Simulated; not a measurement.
# K4O6Te2, r2SCAN: a self-consistent calculation at fixed positions

Program: an electronic-structure code (development build), plane waves with its own PAW datasets. The cell is strained, with displaced atoms. It was generated, and needn't be a real material.

## Input

Lengths are in Å, energies in eV and positions fractional. Keys for the starting density, mixing and convergence are left out.

```yaml
crystal:
  lattice:
    - [3.179247, 5.43041, -0.103574]
    - [-3.111078, 5.391053, -0.150856]
    - [0.053231, -0.165377, 7.052076]
  atoms:
    - { symbol: K, position: [0.982238, 0.00743, 0.007993] }
    - { symbol: O, position: [0.223758, 0.160128, 0.27449] }
    - { symbol: O, position: [0.597814, 0.278608, 0.256888] }
    - { symbol: O, position: [0.110748, 0.597725, 0.273863] }
    - { symbol: O, position: [0.729627, 0.88698, 0.719781] }
    - { symbol: O, position: [0.392178, 0.720431, 0.739855] }
    - { symbol: O, position: [0.868467, 0.378214, 0.741286] }
    - { symbol: K, position: [0.30803, 0.383886, 0.633483] }
    - { symbol: K, position: [0.654986, 0.692757, 0.388588] }
    - { symbol: Te, position: [0.33681, 0.331434, 0.147666] }
    - { symbol: Te, position: [0.699752, 0.667483, 0.861123] }
    - { symbol: K, position: [0.981184, 0.013778, 0.481435] }
kpoints:
  mp_grid: { grid: [4, 4, 3], shift: [0.5, 0.5, 0.5] }
magnetization:
  spin_polarized: false
scf:
  occupations: { method: cold, width: 0.0981 }
  lower_state_search: "off"
hamiltonian:
  pseudopotentials: { kind: paw }
  xc: r2scan
basis:
  ecutwfc: 500
```

## Result

- Free energy: -23573.1657 eV per cell, -1964.4305 eV per atom (its zero depends on the PAW datasets)
- Energy extrapolated to zero smearing: -23573.1657 eV per cell
- Valence electrons: 104
- k-points at the start of the run: 24
- Spin: not polarised

Electrons near each atom are the smooth valence density's integral over a sphere (radii in Å: K 1.40, O 0.95, Te 1.40). The spheres may overlap, only waves up to 11 Å⁻¹ are summed, and the values aren't ionic charges.

| Atom | Electrons |
|---|---|
| K 1 | 7.85 |
| O 2 | 5.77 |
| O 3 | 5.93 |
| O 4 | 5.81 |
| O 5 | 5.76 |
| O 6 | 5.65 |
| O 7 | 5.81 |
| K 8 | 7.86 |
| K 9 | 7.84 |
| Te 10 | 15.75 |
| Te 11 | 15.10 |
| K 12 | 7.87 |

Long-wave Fourier components of the smooth valence density, as the integral over the cell of the density times exp(-iG·r), in electrons:

| h k l | d, Å | Re | Im |
|---|---|---|---|
| 0 0 1 | 7.046 | 2.42 | -0.96 |
| 1 0 0 | 5.468 | -3.64 | 2.28 |
| 1 1 0 | 5.406 | -8.79 | 3.29 |
| 0 1 0 | 5.406 | -9.67 | -0.82 |
| 1 1 -1 | 4.390 | -20.7 | 0.23 |
| 0 1 -1 | 4.367 | 18.3 | 0.02 |
| 1 0 -1 | 4.341 | 17.8 | 1.52 |
| 1 0 1 | 4.298 | -21.7 | 0.96 |
| 0 1 1 | 4.215 | -22.7 | -2.83 |
| 1 1 1 | 4.195 | 14.4 | 0.27 |
| 0 0 2 | 3.523 | -22.0 | 1.36 |
| 2 1 0 | 3.145 | 29.1 | -2.96 |
| 1 -1 0 | 3.145 | 32.5 | 5.32 |
| 1 2 0 | 3.109 | 29.8 | -5.51 |

This state isn't known to be the ground state.
